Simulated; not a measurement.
# Bi4Th2, r2SCAN: a self-consistent calculation at fixed positions

Program: an electronic-structure code (development build), plane waves with its own PAW datasets. The cell is a crystal's, with a point defect. It was generated, and needn't be a real material.

## Input

Lengths are in Å, energies in eV and positions fractional. Keys for the starting density, mixing and convergence are left out.

```yaml
crystal:
  lattice:
    - [4.63446, -0.076519, -0.191872]
    - [-0.076519, 4.59238, 0.12595]
    - [-0.397157, 0.260704, 9.482754]
  atoms:
    - { symbol: Bi, position: [0.036077, 0.003336, 0.981046] }
    - { symbol: Bi, position: [0.508425, 0.504491, 0.998333] }
    - { symbol: Th, position: [0.507515, 0.995222, 0.632359] }
    - { symbol: Bi, position: [0.991563, 0.520903, 0.373264] }
    - { symbol: Bi, position: [0.476061, 0.01494, 0.277545] }
    - { symbol: Th, position: [0.99894, 0.504777, 0.720182] }
kpoints:
  mp_grid: { grid: [4, 4, 2], shift: [0.0, 0.5, 0.5] }
magnetization:
  spin_polarized: false
scf:
  occupations: { method: fermi_dirac, width: 0.0749 }
  lower_state_search: "off"
hamiltonian:
  pseudopotentials: { kind: paw }
  xc: r2scan
basis:
  ecutwfc: 500
```

## Result

- Free energy: -76132.8551 eV per cell, -12688.8092 eV per atom (its zero depends on the PAW datasets)
- Energy extrapolated to zero smearing: -76132.8054 eV per cell
- Valence electrons: 84
- k-points at the start of the run: 16
- Spin: not polarised

Electrons near each atom are the smooth valence density's integral over a sphere (radii in Å: Bi 1.40, Th 1.40). The spheres may overlap, only waves up to 11 Å⁻¹ are summed, and the values aren't ionic charges.

| Atom | Electrons |
|---|---|
| Bi 1 | 12.85 |
| Bi 2 | 12.82 |
| Th 3 | 8.54 |
| Bi 4 | 12.79 |
| Bi 5 | 12.81 |
| Th 6 | 8.62 |

Long-wave Fourier components of the smooth valence density, as the integral over the cell of the density times exp(-iG·r), in electrons:

| h k l | d, Å | Re | Im |
|---|---|---|---|
| 0 0 1 | 9.448 | 6.51 | -3.70 |
| 0 0 2 | 4.724 | 3.84 | 8.04 |
| 1 0 0 | 4.621 | -0.04 | -2.60 |
| 0 1 0 | 4.586 | -0.09 | 0.93 |
| 1 0 -1 | 4.292 | -1.64 | -7.67 |
| 0 1 1 | 4.214 | 2.07 | -4.22 |
| 0 1 -1 | 4.042 | 2.64 | 2.36 |
| 1 0 1 | 4.023 | -3.89 | 3.21 |
| 1 0 -2 | 3.447 | 3.01 | -11.2 |
| 0 1 2 | 3.381 | -5.09 | -6.12 |
| 1 -1 0 | 3.304 | -8.67 | -5.48 |
| 1 -1 -1 | 3.217 | 30.7 | -8.59 |
| 1 1 0 | 3.208 | -8.58 | -2.41 |
| 0 1 -2 | 3.207 | -3.82 | 6.97 |

This state isn't known to be the ground state.
